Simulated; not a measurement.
# AgAuH6, r2SCAN: a self-consistent calculation at fixed positions

Program: an electronic-structure code (development build), plane waves with its own PAW datasets. The cell is a slab in vacuum. It was generated, and needn't be a real material.

## Input

Lengths are in Å, energies in eV and positions fractional. Keys for the starting density, mixing and convergence are left out.

```yaml
crystal:
  lattice:
    - [4.408307, 0.0, 0.0]
    - [-0.560544, 4.208906, 0.0]
    - [0.0, 0.0, 16.900427]
  atoms:
    - { symbol: Ag, position: [0.32158, 0.395875, 0.233472] }
    - { symbol: Au, position: [0.947634, 0.947488, 0.084345] }
    - { symbol: H, position: [0.238267, 0.248072, 0.089635] }
    - { symbol: H, position: [0.864721, 0.202549, 0.16935] }
    - { symbol: H, position: [0.199466, 0.865858, 0.162957] }
    - { symbol: H, position: [0.988194, 0.700376, 0.031726] }
    - { symbol: H, position: [0.644382, 0.64699, 0.128874] }
    - { symbol: H, position: [0.683314, 0.044635, 0.025278] }
kpoints:
  mp_grid: { grid: [4, 4, 1], shift: [0.5, 0.0, 0.0] }
magnetization:
  spin_polarized: false
scf:
  occupations: { method: fermi_dirac }
  lower_state_search: "off"
hamiltonian:
  pseudopotentials: { kind: paw }
  xc: r2scan
basis:
  ecutwfc: 500
```

## Result

- Free energy: -20856.4874 eV per cell, -2607.0609 eV per atom (its zero depends on the PAW datasets)
- Energy extrapolated to zero smearing: -20856.4802 eV per cell
- Valence electrons: 44
- k-points at the start of the run: 8
- Spin: not polarised

Electrons near each atom are the smooth valence density's integral over a sphere (radii in Å: Ag 1.40, Au 1.40, H 0.66). The spheres may overlap, only waves up to 11 Å⁻¹ are summed, and the values aren't ionic charges.

| Atom | Electrons |
|---|---|
| Ag 1 | 17.71 |
| Au 2 | 18.37 |
| H 3 | 0.62 |
| H 4 | 0.60 |
| H 5 | 0.61 |
| H 6 | 0.86 |
| H 7 | 0.56 |
| H 8 | 0.65 |

Long-wave Fourier components of the smooth valence density, as its integral over the cell times exp(-iG·r), in electrons:

| h k l | d, Å | Re | Im |
|---|---|---|---|
| 0 0 1 | 16.900 | 22.6 | -31.3 |
| 0 0 2 | 8.450 | -7.58 | -23.4 |
| 0 0 3 | 5.633 | -6.60 | -2.84 |
| 1 0 0 | 4.370 | 8.26 | -8.54 |
| 1 0 1 | 4.231 | 0.68 | 2.15 |
| 1 0 -1 | 4.231 | 22.9 | 4.02 |
| 0 0 4 | 4.225 | 5.40 | -6.38 |
| 0 1 0 | 4.209 | 2.64 | -4.25 |
| 0 1 1 | 4.084 | 4.39 | 7.85 |
| 0 1 -1 | 4.084 | 17.8 | -1.22 |
| 1 0 2 | 3.881 | 13.9 | 4.83 |
| 1 0 -2 | 3.881 | 11.5 | 26.1 |
| 0 1 2 | 3.767 | 19.8 | 1.73 |
| 0 1 -2 | 3.767 | 15.6 | 20.3 |

This state isn't known to be the ground state.
